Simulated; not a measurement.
# Ni2P2Ca, a composed functional: a self-consistent calculation at fixed positions

Program: an electronic-structure code (development build), plane waves with its own PAW datasets. The cell is a known structure type with other elements put in, at an estimated volume. It was generated, and needn't be a real material.

## Input

Lengths are in Å, energies in eV and positions fractional. Keys for the starting density, mixing and convergence are left out.

```yaml
crystal:
  lattice:
    - [1.98554505, 3.43906509, 0.0]
    - [-1.98554505, 3.43906509, 0.0]
    - [0.0, 0.0, 6.7227282]
  atoms:
    - { symbol: Ni, position: [0.3333, 0.3334, 0.6318] }
    - { symbol: Ni, position: [0.6667, 0.6666, 0.3682] }
    - { symbol: P, position: [0.3333, 0.3334, 0.2606] }
    - { symbol: P, position: [0.6667, 0.6666, 0.7394] }
    - { symbol: Ca, position: [0.0, 0.0, 0.0] }
kpoints:
  mp_grid: { grid: [5, 5, 3], shift: [0.0, 0.0, 0.5] }
magnetization:
  spin_polarized: false
scf:
  occupations: { method: fermi_dirac }
  lower_state_search: "off"
hamiltonian:
  pseudopotentials: { kind: paw }
  xc:
    exchange: { pbe: { weight: 1.0, kappa: 0.767, mu: 0.2581 } }
    correlation: pbe
basis:
  ecutwfc: 420
```

## Result

- Free energy: -15061.6183 eV per cell, -3012.3237 eV per atom (its zero depends on the PAW datasets)
- Energy extrapolated to zero smearing: -15061.5480 eV per cell
- Valence electrons: 56
- k-points at the start of the run: 24
- Spin: not polarised

Electrons near each atom are the smooth valence density's integral over a sphere (radii in Å: Ni 1.38, P 1.39, Ca 1.40). The spheres may overlap, only waves up to 11 Å⁻¹ are summed, and the values aren't ionic charges.

| Atom | Electrons |
|---|---|
| Ni 1 | 17.48 |
| Ni 2 | 17.48 |
| P 3 | 4.56 |
| P 4 | 4.56 |
| Ca 5 | 8.51 |

Long-wave Fourier components of the smooth valence density, as the integral over the cell of the density times exp(-iG·r), in electrons:

| h k l | d, Å | Re | Im |
|---|---|---|---|
| 0 0 1 | 6.723 | -14.8 | 0.00 |
| 1 1 0 | 3.439 | -10.5 | 0.00 |
| 1 0 0 | 3.439 | -10.5 | 0.00 |
| 0 1 0 | 3.439 | -10.5 | 0.00 |
| 0 0 2 | 3.361 | -0.73 | 0.00 |
| 1 1 1 | 3.062 | 0.72 | 0.00 |
| 1 1 -1 | 3.062 | 29.4 | 0.00 |
| 1 0 1 | 3.062 | 29.4 | 0.00 |
| 1 0 -1 | 3.062 | 0.72 | 0.00 |
| 0 1 1 | 3.062 | 29.4 | 0.00 |
| 0 1 -1 | 3.062 | 0.73 | 0.00 |
| 1 1 2 | 2.404 | 27.0 | 0.00 |
| 1 1 -2 | 2.404 | -14.0 | 0.00 |
| 1 0 2 | 2.404 | -14.0 | 0.00 |

This state isn't known to be the ground state. Spin polarisation was switched off, and a magnetic state may lie much lower.
